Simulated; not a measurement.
# S4Cs2Fe2, r2SCAN: a self-consistent calculation at fixed positions

Program: an electronic-structure code (development build), plane waves with its own PAW datasets. The cell is strained, with displaced atoms. It was generated, and needn't be a real material.

## Input

Lengths are in Å, energies in eV and positions fractional. Keys for the starting density, mixing and convergence are left out.

```yaml
crystal:
  lattice:
    - [-0.023186, -0.002403, 5.581031]
    - [7.209158, 0.001662, -0.030502]
    - [3.617561, 6.103703, -2.808408]
  atoms:
    - { symbol: S, position: [0.018098, 0.244458, 0.977035] }
    - { symbol: S, position: [0.995682, 0.79278, 0.979714] }
    - { symbol: Cs, position: [0.306705, 0.698085, 0.66155] }
    - { symbol: Cs, position: [0.635727, 0.309243, 0.330303] }
    - { symbol: Fe, position: [0.259197, 0.00376, 0.039742] }
    - { symbol: Fe, position: [0.702935, 0.001458, 0.974787] }
    - { symbol: S, position: [0.627073, 0.845302, 0.273438] }
    - { symbol: S, position: [0.327839, 0.138783, 0.722883] }
kpoints:
  mp_grid: { grid: [4, 3, 3], shift: [0.5, 0.5, 0.5] }
magnetization:
  spin_polarized: true
scf:
  occupations: { method: fermi_dirac }
hamiltonian:
  pseudopotentials: { kind: paw }
  xc: r2scan
basis:
  ecutwfc: 500
```

## Result

- Free energy: -23974.0811 eV per cell, -2996.7601 eV per atom (its zero depends on the PAW datasets)
- Energy extrapolated to zero smearing: -23974.0771 eV per cell
- Valence electrons: 74
- k-points at the start of the run: 18
- Spin: collinear
- Total spin moment of the cell: about 0.0 μB

Electrons near each atom are the smooth valence density's integral over a sphere (radii in Å: S 1.32, Cs 1.40, Fe 1.40). The spheres may overlap, only waves up to 11 Å⁻¹ are summed, and the values aren't ionic charges. The spin moments are the program's own, from other spheres that don't overlap.

| Atom | Electrons | Spin moment, μB |
|---|---|---|
| S 1 | 5.59 | -0.07 |
| S 2 | 5.43 | 0.01 |
| Cs 3 | 6.68 | 0.00 |
| Cs 4 | 6.67 | 0.00 |
| Fe 5 | 16.49 | -2.86 |
| Fe 6 | 15.89 | 3.12 |
| S 7 | 5.62 | -0.02 |
| S 8 | 5.51 | 0.04 |

Long-wave Fourier components of the smooth valence density, as the integral over the cell of the density times exp(-iG·r), in electrons:

| h k l | d, Å | Re | Im |
|---|---|---|---|
| 0 1 1 | 6.208 | 28.4 | -1.31 |
| 0 1 0 | 6.206 | 32.1 | -0.25 |
| 0 0 1 | 6.102 | 30.0 | -0.11 |
| 1 0 -1 | 5.077 | -2.15 | -3.23 |
| 1 0 0 | 5.074 | -6.86 | -2.85 |
| 1 -1 -1 | 4.431 | 4.53 | 1.17 |
| 1 1 0 | 4.395 | -2.53 | -0.62 |
| 0 2 1 | 3.604 | 31.9 | -0.64 |
| 1 -1 -2 | 3.587 | 4.57 | 0.54 |
| 1 -1 0 | 3.584 | -5.69 | -1.32 |
| 1 1 -1 | 3.567 | -3.37 | -0.67 |
| 1 1 1 | 3.566 | -10.3 | -0.83 |
| 0 1 2 | 3.543 | 25.7 | -2.42 |
| 0 1 -1 | 3.542 | 26.8 | -0.17 |

This state isn't known to be the ground state.
